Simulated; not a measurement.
# Pt2Si2Eu, PBE: a self-consistent calculation at fixed positions

Program: an electronic-structure code (development build), plane waves with its own PAW datasets. The cell is a known structure type with other elements put in, then strained and with its atoms displaced. It was generated, and needn't be a real material.

## Input

Lengths are in Å, energies in eV and positions fractional. Keys for the starting density, mixing and convergence are left out.

```yaml
crystal:
  lattice:
    - [0.012047, 4.359112, 0.057253]
    - [4.172885, 0.012047, -0.048016]
    - [2.150912, 2.11589, -5.116348]
  atoms:
    - { symbol: Pt, position: [0.750357, 0.290205, 0.519527] }
    - { symbol: Pt, position: [0.242687, 0.727787, 0.539648] }
    - { symbol: Si, position: [0.388369, 0.406259, 0.267783] }
    - { symbol: Si, position: [0.645891, 0.566436, 0.786739] }
    - { symbol: Eu, position: [0.962493, 0.02233, 0.987495] }
kpoints:
  mp_grid: { grid: [5, 5, 4], shift: [0.5, 0.0, 0.0] }
magnetization:
  spin_polarized: true
scf:
  occupations: { method: fermi_dirac }
hamiltonian:
  pseudopotentials: { kind: paw }
  xc: pbe
basis:
  ecutwfc: 420
```

## Result

- Free energy: -35087.8513 eV per cell, -7017.5703 eV per atom (its zero depends on the PAW datasets)
- Energy extrapolated to zero smearing: -35087.7662 eV per cell
- Valence electrons: 61
- k-points at the start of the run: 51
- Spin: collinear
- Total spin moment of the cell: about 6.8 μB

Electrons near each atom are the smooth valence density's integral over a sphere (radii in Å: Pt 1.40, Si 1.40, Eu 1.40). The spheres may overlap, only waves up to 11 Å⁻¹ are summed, and the values aren't ionic charges. The spin moments are the program's own, from other spheres that don't overlap.

| Atom | Electrons | Spin moment, μB |
|---|---|---|
| Pt 1 | 17.19 | 0.01 |
| Pt 2 | 17.13 | 0.01 |
| Si 3 | 3.58 | 0.00 |
| Si 4 | 3.85 | 0.00 |
| Eu 5 | 14.84 | 6.53 |

Long-wave Fourier components of the smooth valence density, as its integral over the cell times exp(-iG·r), in electrons:

| h k l | d, Å | Re | Im |
|---|---|---|---|
| 0 0 1 | 5.119 | -15.6 | 6.56 |
| 1 0 0 | 4.049 | 9.66 | 3.17 |
| 1 0 1 | 3.971 | 9.52 | 4.36 |
| 0 1 1 | 3.895 | 13.2 | -1.42 |
| 0 1 0 | 3.833 | 3.22 | -1.62 |
| 1 1 1 | 3.023 | -9.44 | 6.02 |
| 1 -1 0 | 3.005 | -10.4 | 1.43 |
| 1 0 -1 | 2.722 | 8.07 | 1.09 |
| 0 1 2 | 2.672 | 8.50 | 0.44 |
| 1 0 2 | 2.652 | 6.80 | 3.62 |
| 1 -1 -1 | 2.632 | 25.9 | 7.47 |
| 0 1 -1 | 2.612 | 13.5 | -1.07 |
| 1 1 0 | 2.605 | 26.9 | 0.15 |
| 1 1 2 | 2.601 | 25.0 | -5.18 |

This state isn't known to be the ground state.
